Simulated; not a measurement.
# SmAl2Si2, PBE: a self-consistent calculation at fixed positions

Program: an electronic-structure code (development build), plane waves with its own PAW datasets. The cell matches entry 1521448 of the Crystallography Open Database, at 1.045 times its volume per atom.

## Input

Lengths are in Å, energies in eV and positions fractional. Keys for the starting density, mixing and convergence are left out.

```yaml
crystal:
  lattice:
    - [4.264014, 0.0, 0.0]
    - [-2.132007, 3.692745, 0.0]
    - [0.0, 0.0, 6.822219]
  atoms:
    - { symbol: Sm, position: [0.0, 0.0, 0.0] }
    - { symbol: Al, position: [0.3333, 0.6667, 0.6418] }
    - { symbol: Al, position: [0.6667, 0.3333, 0.3582] }
    - { symbol: Si, position: [0.3333, 0.6667, 0.2643] }
    - { symbol: Si, position: [0.6667, 0.3333, 0.7357] }
kpoints:
  mp_grid: { grid: [5, 5, 3], shift: [0.0, 0.0, 0.5] }
magnetization:
  spin_polarized: false
scf:
  occupations: { method: fermi_dirac }
  lower_state_search: "off"
hamiltonian:
  pseudopotentials: { kind: paw }
  xc: pbe
basis:
  ecutwfc: 420
```

## Result

- Free energy: -10588.6750 eV per cell, -2117.7350 eV per atom (its zero depends on the PAW datasets)
- Energy extrapolated to zero smearing: -10588.2559 eV per cell
- Valence electrons: 30
- k-points at the start of the run: 24
- Spin: not polarised

Electrons near each atom are the smooth valence density's integral over a sphere (radii in Å: Sm 1.40, Al 1.40, Si 1.40). The spheres may overlap, only waves up to 11 Å⁻¹ are summed, and the values aren't ionic charges.

| Atom | Electrons |
|---|---|
| Sm 1 | 13.69 |
| Al 2 | 2.10 |
| Al 3 | 2.10 |
| Si 4 | 3.44 |
| Si 5 | 3.44 |

Long-wave Fourier components of the smooth valence density, as its integral over the cell times exp(-iG·r), in electrons:

| h k l | d, Å | Re | Im |
|---|---|---|---|
| 0 0 1 | 6.822 | 10.5 | 0.00 |
| 1 0 0 | 3.693 | 7.55 | 0.00 |
| 0 1 0 | 3.693 | 7.55 | 0.00 |
| 1 -1 0 | 3.693 | 7.55 | 0.00 |
| 0 0 2 | 3.411 | 6.37 | 0.00 |
| 1 0 1 | 3.248 | 8.35 | 0.00 |
| 1 0 -1 | 3.248 | 11.3 | 0.00 |
| 0 1 1 | 3.248 | 11.3 | 0.00 |
| 0 1 -1 | 3.248 | 8.35 | 0.00 |
| 1 -1 1 | 3.248 | 11.3 | 0.00 |
| 1 -1 -1 | 3.248 | 8.35 | 0.00 |
| 0 1 2 | 2.506 | 7.69 | 0.00 |
| 0 1 -2 | 2.506 | 7.66 | 0.00 |
| 1 0 2 | 2.506 | 7.66 | 0.00 |

This state isn't known to be the ground state.
